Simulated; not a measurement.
# Ni2F4, a composed functional: a self-consistent calculation at fixed positions

Program: an electronic-structure code (development build), plane waves with its own PAW datasets. The cell matches entry 9007538 of the Crystallography Open Database, at 1.012 times its volume per atom.

## Input

Lengths are in Å, energies in eV and positions fractional. Keys for the starting density, mixing and convergence are left out.

```yaml
crystal:
  lattice:
    - [4.66794343, 0.0, 0.0]
    - [0.0, 4.66794343, 0.0]
    - [0.0, 0.0, 3.09583293]
  atoms:
    - { symbol: Ni, position: [0.0, 0.0, 0.0] }
    - { symbol: Ni, position: [0.5, 0.5, 0.5] }
    - { symbol: F, position: [0.3012, 0.3012, 0.0] }
    - { symbol: F, position: [0.1988, 0.8012, 0.5] }
    - { symbol: F, position: [0.6988, 0.6988, 0.0] }
    - { symbol: F, position: [0.8012, 0.1988, 0.5] }
kpoints:
  mp_grid: { grid: [4, 4, 6], shift: [0.0, 0.0, 0.0] }
magnetization:
  spin_polarized: false
scf:
  occupations: { method: fermi_dirac }
  lower_state_search: "off"
hamiltonian:
  pseudopotentials: { kind: paw }
  xc: { exchange: r2scan, correlation: pbesol }
basis:
  ecutwfc: 500
```

## Result

- Free energy: -14943.4695 eV per cell, -2490.5783 eV per atom (its zero depends on the PAW datasets)
- Energy extrapolated to zero smearing: -14943.3611 eV per cell
- Valence electrons: 64
- k-points at the start of the run: 24
- Spin: not polarised

Electrons near each atom are the smooth valence density's integral over a sphere (radii in Å: Ni 1.38, F 0.96). The spheres may overlap, only waves up to 11 Å⁻¹ are summed, and the values aren't ionic charges.

| Atom | Electrons |
|---|---|
| Ni 1 | 17.57 |
| Ni 2 | 17.57 |
| F 3 | 6.74 |
| F 4 | 6.74 |
| F 5 | 6.74 |
| F 6 | 6.74 |

Long-wave Fourier components of the smooth valence density, as its integral over the cell times exp(-iG·r), in electrons:

| h k l | d, Å | Re | Im |
|---|---|---|---|
| 1 1 0 | 3.301 | 30.2 | 0.00 |
| 1 -1 0 | 3.301 | 30.2 | 0.00 |
| 0 1 1 | 2.580 | 18.7 | 0.00 |
| 0 1 -1 | 2.580 | 18.7 | 0.00 |
| 1 0 1 | 2.580 | 18.7 | 0.00 |
| 1 0 -1 | 2.580 | 18.7 | 0.00 |
| 0 2 0 | 2.334 | 8.82 | 0.00 |
| 2 0 0 | 2.334 | 8.82 | 0.00 |
| 1 1 1 | 2.258 | -16.2 | 0.00 |
| 1 1 -1 | 2.258 | -16.2 | 0.00 |
| 1 -1 1 | 2.258 | 16.2 | 0.00 |
| 1 -1 -1 | 2.258 | 16.2 | 0.00 |
| 1 2 0 | 2.088 | 9.54 | 0.00 |
| 1 -2 0 | 2.088 | -9.54 | 0.00 |

This state isn't known to be the ground state.
